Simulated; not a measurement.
# C4B4Dy2, PBE +U: a self-consistent calculation at fixed positions

Program: an electronic-structure code (development build), plane waves with its own PAW datasets. The cell is strained, with displaced atoms. It was generated, and needn't be a real material.

## Input

Lengths are in Å, energies in eV and positions fractional. Keys for the starting density, mixing and convergence are left out.

```yaml
crystal:
  lattice:
    - [5.440495, -0.057186, 0.039713]
    - [-0.057186, 5.379116, 0.049707]
    - [0.026332, 0.032958, 3.583701]
  atoms:
    - { symbol: C, position: [0.17162, 0.662818, 0.494975] }
    - { symbol: C, position: [0.335852, 0.166909, 0.503039] }
    - { symbol: C, position: [0.836307, 0.338303, 0.506504] }
    - { symbol: C, position: [0.668502, 0.842251, 0.490642] }
    - { symbol: B, position: [0.363304, 0.867188, 0.498737] }
    - { symbol: B, position: [0.131875, 0.359716, 0.482275] }
    - { symbol: B, position: [0.637846, 0.143644, 0.485112] }
    - { symbol: B, position: [0.860308, 0.630694, 0.498738] }
    - { symbol: Dy, position: [0.005633, 0.996198, 0.994168] }
    - { symbol: Dy, position: [0.493039, 0.49838, 0.998476] }
kpoints:
  mp_grid: { grid: [4, 4, 5], shift: [0.5, 0.5, 0.5] }
magnetization:
  spin_polarized: false
scf:
  occupations: { method: fermi_dirac }
hamiltonian:
  pseudopotentials: { kind: paw }
  xc: pbe
  hubbard:
    projectors: all-electron-ortho-atomic
    sites: [{ species: Dy, l: f, u_eff: 2.54 }]
basis:
  ecutwfc: 420
```

## Result

- Free energy: -22831.9484 eV per cell, -2283.1948 eV per atom (its zero depends on the PAW datasets)
- Energy extrapolated to zero smearing: -22831.8555 eV per cell
- Valence electrons: 68
- k-points at the start of the run: 40
- Spin: not polarised

Electrons near each atom are the smooth valence density's integral over a sphere (radii in Å: C 1.06, B 1.15, Dy 1.40). The spheres may overlap, only waves up to 11 Å⁻¹ are summed, and the values aren't ionic charges.

| Atom | Electrons |
|---|---|
| C 1 | 4.25 |
| C 2 | 4.26 |
| C 3 | 4.36 |
| C 4 | 4.20 |
| B 5 | 3.73 |
| B 6 | 3.71 |
| B 7 | 3.74 |
| B 8 | 3.64 |
| Dy 9 | 18.00 |
| Dy 10 | 18.00 |

Eigenvalues of the Hubbard occupation matrices (for one spin):

- Dy 9 4f: 0.01 0.04 0.81 0.99 0.99 0.99 0.99
- Dy 10 4f: 0.01 0.04 0.81 0.98 0.99 0.99 0.99

Long-wave Fourier components of the smooth valence density, as its integral over the cell times exp(-iG·r), in electrons:

| h k l | d, Å | Re | Im |
|---|---|---|---|
| 1 0 0 | 5.439 | -0.01 | -1.30 |
| 0 1 0 | 5.378 | -0.07 | -0.04 |
| 1 -1 0 | 3.865 | 23.2 | -0.32 |
| 1 1 0 | 3.784 | 23.2 | 0.57 |
| 0 0 1 | 3.583 | 10.2 | 0.20 |
| 1 0 1 | 3.013 | 0.03 | -0.64 |
| 0 1 1 | 3.008 | 0.13 | 0.65 |
| 1 0 -1 | 2.972 | -0.01 | -1.40 |
| 0 1 -1 | 2.956 | -0.07 | 0.06 |
| 2 0 0 | 2.720 | 18.2 | 0.37 |
| 0 2 0 | 2.689 | 18.6 | 0.95 |
| 1 1 1 | 2.633 | 27.1 | 1.24 |
| 1 -1 -1 | 2.631 | 26.7 | -0.89 |
| 1 -1 1 | 2.624 | 27.2 | 0.23 |

This state isn't known to be the ground state.
